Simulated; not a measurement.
# SeLi2, a composed functional: a self-consistent calculation at fixed positions

Program: an electronic-structure code (development build), plane waves with its own PAW datasets. The cell is strained, with displaced atoms. It was generated, and needn't be a real material.

## Input

Lengths are in Å, energies in eV and positions fractional. Keys for the starting density, mixing and convergence are left out.

```yaml
crystal:
  lattice:
    - [-0.018105, 2.953246, 3.001347]
    - [2.93481, 0.01032, 2.972921]
    - [3.052847, 3.042858, -0.107717]
  atoms:
    - { symbol: Se, position: [0.99694, 0.999915, 0.071263] }
    - { symbol: Li, position: [0.284834, 0.301461, 0.206614] }
    - { symbol: Li, position: [0.760877, 0.723395, 0.769805] }
kpoints:
  mp_grid: { grid: [3, 3, 3], shift: [0, 0, 0] }
magnetization:
  spin_polarized: false
scf:
  occupations: { method: fermi_dirac, width: 0.0656 }
hamiltonian:
  pseudopotentials: { kind: paw }
  xc:
    exchange: pbe
    correlation: pbe
    exx: { coeff: 0.162, omega: 0.282 }
basis:
  ecutwfc: 420
```

## Result

The hybrid ran on the mesh above. Its free energy and density were then corrected to a 5×5×5 mesh, by adding the change that a PBE run showed between the two meshes.

- Free energy: -5883.2766 eV per cell, -1961.0922 eV per atom (its zero depends on the PAW datasets)
- Valence electrons: 22
- k-points at the start of the run: 14
- Spin: not polarised

Electrons near each atom are the smooth valence density's integral over a sphere (radii in Å: Se 1.40, Li 1.40). The spheres may overlap, only waves up to 11 Å⁻¹ are summed, and the values aren't ionic charges.

| Atom | Electrons |
|---|---|
| Se 1 | 15.19 |
| Li 2 | 2.88 |
| Li 3 | 2.78 |

Long-wave Fourier components of the smooth valence density, as its integral over the cell times exp(-iG·r), in electrons:

| h k l | d, Å | Re | Im |
|---|---|---|---|
| 0 0 1 | 3.599 | 11.8 | -5.26 |
| 1 0 0 | 3.459 | 11.7 | 0.28 |
| 1 1 1 | 3.433 | 11.3 | -5.02 |
| 0 1 0 | 3.416 | 10.9 | 0.09 |
| 1 1 0 | 3.038 | 7.62 | 1.00 |
| 0 1 1 | 2.999 | 6.18 | -4.73 |
| 1 0 1 | 2.991 | 6.29 | -4.29 |
| 1 0 -1 | 2.183 | 10.5 | 3.12 |
| 0 1 -1 | 2.159 | 10.3 | 3.15 |
| 1 1 2 | 2.153 | 8.45 | -6.60 |
| 2 1 1 | 2.105 | 10.3 | -4.08 |
| 1 2 1 | 2.089 | 10.1 | -3.96 |
| 1 -1 0 | 2.084 | 11.0 | -0.05 |
| 1 1 -1 | 1.869 | 5.02 | 3.64 |

This state isn't known to be the ground state.
